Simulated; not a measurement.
# AgCd2Au, PBE: a self-consistent calculation at fixed positions

Program: an electronic-structure code (development build), plane waves with its own PAW datasets. The cell is strained, with displaced atoms. It was generated, and needn't be a real material.

## Input

Lengths are in Å, energies in eV and positions fractional. Keys for the starting density, mixing and convergence are left out.

```yaml
crystal:
  lattice:
    - [0.001578, 3.294018, 3.291821]
    - [3.288651, 0.010047, 3.283352]
    - [3.293197, 3.290095, 0.005501]
  atoms:
    - { symbol: Ag, position: [0.025878, 0.9479, 0.018561] }
    - { symbol: Cd, position: [0.316969, 0.204845, 0.222095] }
    - { symbol: Cd, position: [0.782044, 0.686799, 0.767061] }
    - { symbol: Au, position: [0.492889, 0.528818, 0.532217] }
kpoints:
  mp_grid: { grid: [5, 5, 5], shift: [0.0, 0.0, 0.0] }
magnetization:
  spin_polarized: false
scf:
  occupations: { method: fermi_dirac }
  lower_state_search: "off"
hamiltonian:
  pseudopotentials: { kind: paw }
  xc: pbe
basis:
  ecutwfc: 420
```

## Result

- Free energy: -37248.6743 eV per cell, -9312.1686 eV per atom (its zero depends on the PAW datasets)
- Energy extrapolated to zero smearing: -37248.6568 eV per cell
- Valence electrons: 78
- k-points at the start of the run: 63
- Spin: not polarised

Electrons near each atom are the smooth valence density's integral over a sphere (radii in Å: Ag 1.40, Cd 1.40, Au 1.40). The spheres may overlap, only waves up to 11 Å⁻¹ are summed, and the values aren't ionic charges.

| Atom | Electrons |
|---|---|
| Ag 1 | 18.17 |
| Cd 2 | 18.95 |
| Cd 3 | 18.91 |
| Au 4 | 18.00 |

Long-wave Fourier components of the smooth valence density, as its integral over the cell times exp(-iG·r), in electrons:

| h k l | d, Å | Re | Im |
|---|---|---|---|
| 1 1 1 | 3.803 | 2.19 | 5.39 |
| 1 0 0 | 3.800 | -2.75 | -1.95 |
| 0 0 1 | 3.794 | 5.15 | 1.25 |
| 0 1 0 | 3.787 | -1.54 | 6.61 |
| 0 1 1 | 3.290 | -1.58 | -12.3 |
| 1 0 1 | 3.287 | -2.01 | 2.11 |
| 1 1 0 | 3.285 | -2.33 | -0.34 |
| 2 1 1 | 2.328 | 39.4 | -9.01 |
| 1 1 2 | 2.328 | 39.1 | -3.13 |
| 1 0 -1 | 2.326 | 38.4 | -5.43 |
| 1 2 1 | 2.324 | 36.9 | 7.82 |
| 1 -1 0 | 2.323 | 34.7 | -15.9 |
| 0 1 -1 | 2.319 | 38.1 | 10.9 |
| 2 1 2 | 1.985 | 2.06 | 1.38 |

This state isn't known to be the ground state.
